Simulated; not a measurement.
# GaMn3N, a composed functional: a self-consistent calculation at fixed positions

Program: an electronic-structure code (development build), plane waves with its own PAW datasets. The cell is strained, with displaced atoms. It was generated, and needn't be a real material.

## Input

Lengths are in Å, energies in eV and positions fractional. Keys for the starting density, mixing and convergence are left out.

```yaml
crystal:
  lattice:
    - [3.889762, 0.018484, 0.011487]
    - [0.018484, 3.888311, 0.013146]
    - [0.011487, 0.013146, 3.879607]
  atoms:
    - { symbol: Ga, position: [0.991185, 0.995961, 0.993652] }
    - { symbol: Mn, position: [0.996009, 0.493359, 0.491187] }
    - { symbol: Mn, position: [0.47926, 0.987105, 0.508027] }
    - { symbol: Mn, position: [0.506595, 0.481276, 0.006268] }
    - { symbol: "N", position: [0.491242, 0.494377, 0.505085] }
kpoints:
  mp_grid: { grid: [5, 5, 5], shift: [0.5, 0.5, 0.0] }
magnetization:
  spin_polarized: false
scf:
  occupations: { method: fermi_dirac }
  lower_state_search: "off"
hamiltonian:
  pseudopotentials: { kind: paw }
  xc:
    exchange: { pbe: { weight: 1.0, kappa: 0.517, mu: 0.2044 } }
    correlation: pbe
basis:
  ecutwfc: 420
```

## Result

- Free energy: -15822.4522 eV per cell, -3164.4904 eV per atom (its zero depends on the PAW datasets)
- Energy extrapolated to zero smearing: -15822.3111 eV per cell
- Valence electrons: 63
- k-points at the start of the run: 63
- Spin: not polarised

Electrons near each atom are the smooth valence density's integral over a sphere (radii in Å: Ga 1.40, Mn 1.40, N 1.02). The spheres may overlap, only waves up to 11 Å⁻¹ are summed, and the values aren't ionic charges.

| Atom | Electrons |
|---|---|
| Ga 1 | 12.19 |
| Mn 2 | 15.03 |
| Mn 3 | 15.03 |
| Mn 4 | 15.03 |
| N 5 | 5.18 |

Long-wave Fourier components of the smooth valence density, as the integral over the cell of the density times exp(-iG·r), in electrons:

| h k l | d, Å | Re | Im |
|---|---|---|---|
| 1 0 0 | 3.890 | -5.38 | -0.40 |
| 0 1 0 | 3.888 | -5.43 | -0.81 |
| 0 0 1 | 3.880 | -5.45 | 0.00 |
| 1 1 0 | 2.763 | 2.02 | -1.02 |
| 0 1 1 | 2.756 | 1.81 | 0.46 |
| 1 0 1 | 2.755 | 1.83 | 1.70 |
| 1 0 -1 | 2.739 | 1.66 | 2.51 |
| 0 1 -1 | 2.737 | 2.03 | -2.91 |
| 1 -1 0 | 2.737 | 1.71 | -1.56 |
| 1 1 1 | 2.260 | 30.0 | 3.44 |
| 1 1 -1 | 2.241 | 29.7 | 3.22 |
| 1 -1 -1 | 2.237 | 29.9 | -0.97 |
| 1 -1 1 | 2.236 | 29.8 | -0.78 |
| 2 0 0 | 1.945 | 30.2 | 2.59 |

This state isn't known to be the ground state. Spin polarisation was switched off, and a magnetic state may lie much lower.
